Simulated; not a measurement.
# Be2VO2, a composed functional: a self-consistent calculation at fixed positions

Program: an electronic-structure code (development build), plane waves with its own PAW datasets. The cell is a known structure type with other elements put in, at an estimated volume. It was generated, and needn't be a real material.

## Input

Lengths are in Å, energies in eV and positions fractional. Keys for the starting density, mixing and convergence are left out.

```yaml
crystal:
  lattice:
    - [0.0, 2.691381, 0.0]
    - [3.442323, 0.0, 0.0]
    - [1.721161, 1.34569, -4.415146]
  atoms:
    - { symbol: Be, position: [0.2869, 0.7869, 0.4262] }
    - { symbol: Be, position: [0.7131, 0.2131, 0.5738] }
    - { symbol: V, position: [0.0, 0.5, 0.0], spin: 2.0 }
    - { symbol: O, position: [0.3578, 0.3578, 0.2844] }
    - { symbol: O, position: [0.6422, 0.6422, 0.7156] }
kpoints:
  mp_grid: { grid: [7, 6, 4], shift: [0, 0, 0] }
magnetization:
  spin_polarized: true
scf:
  occupations: { method: fermi_dirac }
hamiltonian:
  pseudopotentials: { kind: paw }
  xc:
    exchange: pbe
    correlation: pbe
    exx: { coeff: 0.469, omega: 0.302 }
basis:
  ecutwfc: 420
```

## Result

- Free energy: -4229.7835 eV per cell, -845.9567 eV per atom (its zero depends on the PAW datasets)
- Energy extrapolated to zero smearing: -4229.7757 eV per cell
- Valence electrons: 29
- k-points at the start of the run: 86
- Spin: collinear
- Total spin moment of the cell: about 3.1 μB

Electrons near each atom are the smooth valence density's integral over a sphere (radii in Å: Be 1.31, V 1.40, O 0.95). The spheres may overlap, only waves up to 11 Å⁻¹ are summed, and the values aren't ionic charges. The spin moments are the program's own, from other spheres that don't overlap.

| Atom | Electrons | Spin moment, μB |
|---|---|---|
| Be 1 | 2.82 | 0.00 |
| Be 2 | 2.82 | 0.00 |
| V 3 | 13.93 | 1.88 |
| O 4 | 6.00 | 0.09 |
| O 5 | 6.00 | 0.09 |

Long-wave Fourier components of the smooth valence density, as its integral over the cell times exp(-iG·r), in electrons:

| h k l | d, Å | Re | Im |
|---|---|---|---|
| 0 0 1 | 4.415 | 6.47 | 0.00 |
| 0 1 0 | 3.207 | -14.2 | 0.00 |
| 0 1 1 | 3.207 | -14.2 | 0.00 |
| 1 0 0 | 2.575 | 2.51 | 0.00 |
| 1 0 1 | 2.575 | 2.51 | 0.00 |
| 0 1 -1 | 2.237 | -0.43 | 0.00 |
| 0 1 2 | 2.237 | -0.43 | 0.00 |
| 0 0 2 | 2.208 | 0.38 | 0.00 |
| 1 -1 0 | 2.120 | 0.30 | 0.00 |
| 1 1 1 | 2.120 | 0.30 | 0.00 |
| 1 0 2 | 1.986 | 11.3 | 0.00 |
| 1 0 -1 | 1.986 | 11.3 | 0.00 |
| 1 1 0 | 1.911 | -6.75 | 0.00 |
| 1 -1 1 | 1.911 | -6.75 | 0.00 |

This state isn't known to be the ground state.
